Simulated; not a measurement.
# Ba2CoO6Ca, PBE: a self-consistent calculation at fixed positions

Program: an electronic-structure code (development build), plane waves with its own PAW datasets. The cell is a known structure type with other elements put in, then strained and with its atoms displaced. It was generated, and needn't be a real material.

## Input

Lengths are in Å, energies in eV and positions fractional. Keys for the starting density, mixing and convergence are left out.

```yaml
crystal:
  lattice:
    - [0.018911, 4.296488, 4.355978]
    - [4.207361, 0.107523, 4.267367]
    - [4.236375, 4.23689, 0.07851]
  atoms:
    - { symbol: Ba, position: [0.250192, 0.24568, 0.257002] }
    - { symbol: Ba, position: [0.750184, 0.7492, 0.743067] }
    - { symbol: Co, position: [0.991821, 0.001537, 0.998776], spin: 3.0 }
    - { symbol: O, position: [0.736885, 0.2675, 0.252374] }
    - { symbol: O, position: [0.257479, 0.73653, 0.261643] }
    - { symbol: O, position: [0.257617, 0.743211, 0.733147] }
    - { symbol: O, position: [0.731983, 0.276657, 0.734538] }
    - { symbol: O, position: [0.25226, 0.266879, 0.729952] }
    - { symbol: O, position: [0.734514, 0.747033, 0.273352] }
    - { symbol: Ca, position: [0.504369, 0.486158, 0.508945] }
kpoints:
  mp_grid: { grid: [4, 4, 4], shift: [0.5, 0.0, 0.0] }
magnetization:
  spin_polarized: true
scf:
  occupations: { method: methfessel_paxton, width: 0.0153 }
hamiltonian:
  pseudopotentials: { kind: paw }
  xc: pbe
basis:
  ecutwfc: 420
```

## Result

- Free energy: -22246.2102 eV per cell, -2224.6210 eV per atom (its zero depends on the PAW datasets)
- Energy extrapolated to zero smearing: -22246.2102 eV per cell
- Valence electrons: 83
- k-points at the start of the run: 32
- Spin: collinear
- Total spin moment of the cell: about 3.0 μB

Electrons near each atom are the smooth valence density's integral over a sphere (radii in Å: Ba 1.40, Co 1.39, O 0.95, Ca 1.40). The spheres may overlap, only waves up to 11 Å⁻¹ are summed, and the values aren't ionic charges. The spin moments are the program's own, from other spheres that don't overlap.

| Atom | Electrons | Spin moment, μB |
|---|---|---|
| Ba 1 | 7.34 | 0.00 |
| Ba 2 | 7.35 | 0.00 |
| Co 3 | 16.07 | 1.64 |
| O 4 | 5.51 | 0.17 |
| O 5 | 5.47 | 0.29 |
| O 6 | 5.49 | 0.24 |
| O 7 | 5.54 | 0.09 |
| O 8 | 5.50 | 0.17 |
| O 9 | 5.49 | 0.24 |
| Ca 10 | 9.82 | -0.02 |

Long-wave Fourier components of the smooth valence density, as its integral over the cell times exp(-iG·r), in electrons:

| h k l | d, Å | Re | Im |
|---|---|---|---|
| 1 1 1 | 4.965 | 6.36 | 0.68 |
| 1 0 0 | 4.935 | 4.75 | 0.92 |
| 0 0 1 | 4.845 | 3.34 | 0.54 |
| 0 1 0 | 4.800 | 4.23 | -0.72 |
| 1 1 0 | 4.270 | 20.8 | 0.62 |
| 0 1 1 | 4.212 | 20.8 | -0.98 |
| 1 0 1 | 4.210 | 20.8 | 0.77 |
| 2 1 1 | 3.059 | 16.3 | 1.04 |
| 1 0 -1 | 3.003 | 16.2 | 0.68 |
| 1 1 2 | 2.995 | 16.0 | -0.50 |
| 1 2 1 | 2.995 | 16.0 | 1.43 |
| 1 -1 0 | 2.961 | 16.0 | -0.36 |
| 0 1 -1 | 2.941 | 15.9 | 0.77 |
| 2 2 1 | 2.598 | 6.45 | 0.74 |

This state isn't known to be the ground state.
